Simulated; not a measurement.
# TbCoS2, PBE: a self-consistent calculation at fixed positions

Program: an electronic-structure code (development build), plane waves with its own PAW datasets. The cell is a known structure type with other elements put in, at an estimated volume. It was generated, and needn't be a real material.

## Input

Lengths are in Å, energies in eV and positions fractional. Keys for the starting density, mixing and convergence are left out.

```yaml
crystal:
  lattice:
    - [3.62316485, 0.0, 0.0]
    - [-1.81158242, 3.13775964, 0.0]
    - [-1.81158242, 1.04591988, 6.57673488]
  atoms:
    - { symbol: Tb, position: [0.5, 0.5, 0.5], spin: 6, spin_axis: [0.11848, 0.96479, -0.23482] }
    - { symbol: Co, position: [0.0, 0.0, 0.0], spin: 3, spin_axis: [-0.61626, 0.78679, -0.03452] }
    - { symbol: S, position: [0.2667, 0.7333, 0.8001] }
    - { symbol: S, position: [0.7333, 0.2667, 0.1999] }
kpoints:
  mp_grid: { grid: [6, 6, 3], shift: [0.5, 0.5, 0.0] }
magnetization:
  noncollinear: true
  spin_orbit: false
scf:
  occupations: { method: fermi_dirac }
hamiltonian:
  pseudopotentials: { kind: paw }
  xc: pbe
basis:
  ecutwfc: 420
```

## Result

- Free energy: -16877.9153 eV per cell, -4219.4788 eV per atom (its zero depends on the PAW datasets)
- Energy extrapolated to zero smearing: -16877.7923 eV per cell
- Valence electrons: 48
- k-points at the start of the run: 33
- Spin: spinor wavefunctions
- Total spin moment of the cell: about (1.5, 3.0, -1.0) μB

Electrons near each atom are the smooth valence density's integral over a sphere (radii in Å: Tb 1.40, Co 1.39, S 1.32). The spheres may overlap, only waves up to 11 Å⁻¹ are summed, and the values aren't ionic charges. The spin moments are the program's own, under a smooth weight round each atom that overlaps its neighbours', so an atom can show some of a neighbour's spin and they needn't add up to the total.

| Atom | Electrons | Spin moment (x, y, z), μB |
|---|---|---|
| Tb 1 | 16.76 | 2.43, 4.63, -1.54 |
| Co 2 | 16.39 | -0.84, -1.50, 0.51 |
| S 3 | 5.43 | -0.05, -0.09, 0.03 |
| S 4 | 5.43 | -0.05, -0.09, 0.03 |

Long-wave Fourier components of the smooth valence density, as its integral over the cell times exp(-iG·r), in electrons:

| h k l | d, Å | Re | Im |
|---|---|---|---|
| 0 0 1 | 6.577 | 2.31 | 0.00 |
| 0 0 2 | 3.288 | 20.4 | 0.00 |
| 0 1 0 | 3.099 | 0.35 | 0.00 |
| 1 0 0 | 3.099 | 0.35 | 0.00 |
| 1 -1 -1 | 3.099 | 0.35 | 0.00 |
| 0 1 1 | 2.990 | 18.9 | 0.00 |
| 1 0 -1 | 2.990 | 18.9 | 0.00 |
| 1 -1 0 | 2.990 | 18.9 | 0.00 |
| 0 1 -1 | 2.647 | 25.9 | 0.00 |
| 1 0 1 | 2.647 | 25.9 | 0.00 |
| 1 -1 -2 | 2.647 | 25.9 | 0.00 |
| 0 1 2 | 2.456 | -0.15 | 0.00 |
| 1 0 -2 | 2.456 | -0.15 | 0.00 |
| 1 -1 1 | 2.456 | -0.15 | 0.00 |

This state isn't known to be the ground state. An open f shell has many self-consistent states, and a run often ends in a higher one.
